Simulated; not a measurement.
# CsCrP2S7, r2SCAN: a self-consistent calculation at fixed positions

Program: an electronic-structure code (development build), plane waves with its own PAW datasets. The cell is disordered. It was generated, and needn't be a real material.

## Input

Lengths are in Å, energies in eV and positions fractional. Keys for the starting density, mixing and convergence are left out.

```yaml
crystal:
  lattice:
    - [7.273027, -1.144572, 1.212763]
    - [-0.449439, 6.906006, 0.430612]
    - [-0.031999, -0.61867, 5.578379]
  atoms:
    - { symbol: Cs, position: [0.691792, 0.193572, 0.28679] }
    - { symbol: Cr, position: [0.074272, 0.598857, 0.503107] }
    - { symbol: P, position: [0.148416, 0.018159, 0.325221] }
    - { symbol: P, position: [0.372483, 0.76247, 0.122984] }
    - { symbol: S, position: [0.191468, 0.948624, 0.783691] }
    - { symbol: S, position: [0.433355, 0.718397, 0.645171] }
    - { symbol: S, position: [0.012988, 0.624128, 0.018122] }
    - { symbol: S, position: [0.8442, 0.941882, 0.736784] }
    - { symbol: S, position: [0.396408, 0.291454, 0.88317] }
    - { symbol: S, position: [0.75617, 0.711087, 0.368855] }
    - { symbol: S, position: [0.676827, 0.5908, 0.907215] }
kpoints:
  mp_grid: { grid: [3, 3, 3], shift: [0.5, 0.0, 0.0] }
magnetization:
  spin_polarized: false
scf:
  occupations: { method: fermi_dirac }
  lower_state_search: "off"
hamiltonian:
  pseudopotentials: { kind: paw }
  xc: r2scan
basis:
  ecutwfc: 500
```

## Result

- Free energy: -16917.5096 eV per cell, -1537.9554 eV per atom (its zero depends on the PAW datasets)
- Energy extrapolated to zero smearing: -16917.3255 eV per cell
- Valence electrons: 75
- k-points at the start of the run: 14
- Spin: not polarised

Electrons near each atom are the smooth valence density's integral over a sphere (radii in Å: Cs 1.40, Cr 1.40, P 1.39, S 1.32). The spheres may overlap, only waves up to 11 Å⁻¹ are summed, and the values aren't ionic charges.

| Atom | Electrons |
|---|---|
| Cs 1 | 6.69 |
| Cr 2 | 12.62 |
| P 3 | 3.87 |
| P 4 | 3.93 |
| S 5 | 4.96 |
| S 6 | 5.01 |
| S 7 | 5.08 |
| S 8 | 5.01 |
| S 9 | 4.98 |
| S 10 | 4.99 |
| S 11 | 4.97 |

Long-wave Fourier components of the smooth valence density, as its integral over the cell times exp(-iG·r), in electrons:

| h k l | d, Å | Re | Im |
|---|---|---|---|
| 1 0 0 | 7.200 | 7.26 | -1.76 |
| 0 1 0 | 6.785 | -5.38 | 19.0 |
| 0 0 1 | 5.528 | -5.90 | 3.04 |
| 1 -1 0 | 5.522 | -6.82 | -9.25 |
| 1 0 1 | 4.787 | -4.06 | 0.23 |
| 1 1 0 | 4.507 | -0.52 | 8.45 |
| 0 1 -1 | 4.312 | 6.65 | -7.04 |
| 0 1 1 | 4.259 | -1.30 | -5.90 |
| 1 -1 1 | 4.208 | 8.90 | 4.12 |
| 1 0 -1 | 4.069 | -14.1 | 2.76 |
| 1 1 1 | 3.670 | 2.65 | -6.04 |
| 1 -1 -1 | 3.662 | 9.43 | -11.0 |
| 2 0 0 | 3.600 | -0.32 | -7.12 |
| 2 -1 0 | 3.483 | -11.9 | 1.28 |

This state isn't known to be the ground state.
